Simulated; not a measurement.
# P2B4Li4, r2SCAN: a self-consistent calculation at fixed positions

Program: an electronic-structure code (development build), plane waves with its own PAW datasets. The cell is a known structure type with other elements put in, at an estimated volume. It was generated, and needn't be a real material.

## Input

Lengths are in Å, energies in eV and positions fractional. Keys for the starting density, mixing and convergence are left out.

```yaml
crystal:
  lattice:
    - [4.502573, 0.0, 0.0]
    - [0.0, 4.502573, 0.0]
    - [0.0, 0.0, 7.72984]
  atoms:
    - { symbol: P, position: [0.0, 0.5, 0.2184] }
    - { symbol: P, position: [0.5, 0.0, 0.7816] }
    - { symbol: B, position: [0.2424, 0.5, 0.0501] }
    - { symbol: B, position: [0.5, 0.7576, 0.9499] }
    - { symbol: B, position: [0.7576, 0.5, 0.0501] }
    - { symbol: B, position: [0.5, 0.2424, 0.9499] }
    - { symbol: Li, position: [0.0, 0.0, 0.5] }
    - { symbol: Li, position: [0.5, 0.5, 0.5] }
    - { symbol: Li, position: [0.5, 0.0, 0.2113] }
    - { symbol: Li, position: [0.0, 0.5, 0.7887] }
kpoints:
  mp_grid: { grid: [4, 4, 3], shift: [0.0, 0.0, 0.5] }
magnetization:
  spin_polarized: false
scf:
  occupations: { method: gaussian, width: 0.117 }
  lower_state_search: "off"
hamiltonian:
  pseudopotentials: { kind: paw }
  xc: r2scan
basis:
  ecutwfc: 500
```

## Result

- Free energy: -2961.9041 eV per cell, -296.1904 eV per atom (its zero depends on the PAW datasets)
- Energy extrapolated to zero smearing: -2961.8912 eV per cell
- Valence electrons: 34
- k-points at the start of the run: 12
- Spin: not polarised

Electrons near each atom are the smooth valence density's integral over a sphere (radii in Å: P 1.39, B 1.15, Li 1.40). The spheres may overlap, only waves up to 11 Å⁻¹ are summed, and the values aren't ionic charges.

| Atom | Electrons |
|---|---|
| P 1 | 5.25 |
| P 2 | 5.25 |
| B 3 | 3.26 |
| B 4 | 3.26 |
| B 5 | 3.26 |
| B 6 | 3.26 |
| Li 7 | 2.44 |
| Li 8 | 2.33 |
| Li 9 | 2.61 |
| Li 10 | 2.61 |

Long-wave Fourier components of the smooth valence density, as its integral over the cell times exp(-iG·r), in electrons:

| h k l | d, Å | Re | Im |
|---|---|---|---|
| 0 0 1 | 7.730 | 7.99 | 0.00 |
| 0 1 0 | 4.503 | -3.88 | 0.00 |
| 1 0 0 | 4.503 | -3.88 | 0.00 |
| 0 1 1 | 3.891 | -3.54 | 2.66 |
| 0 1 -1 | 3.891 | -3.54 | -2.66 |
| 1 0 1 | 3.891 | -3.54 | -2.66 |
| 1 0 -1 | 3.891 | -3.54 | 2.66 |
| 0 0 2 | 3.865 | 1.67 | 0.00 |
| 1 1 0 | 3.184 | -4.45 | 0.00 |
| 1 -1 0 | 3.184 | -4.45 | 0.00 |
| 1 1 1 | 2.944 | -5.34 | 0.00 |
| 1 1 -1 | 2.944 | -5.34 | 0.00 |
| 1 -1 1 | 2.944 | -5.34 | 0.00 |
| 1 -1 -1 | 2.944 | -5.34 | 0.00 |

This state isn't known to be the ground state.
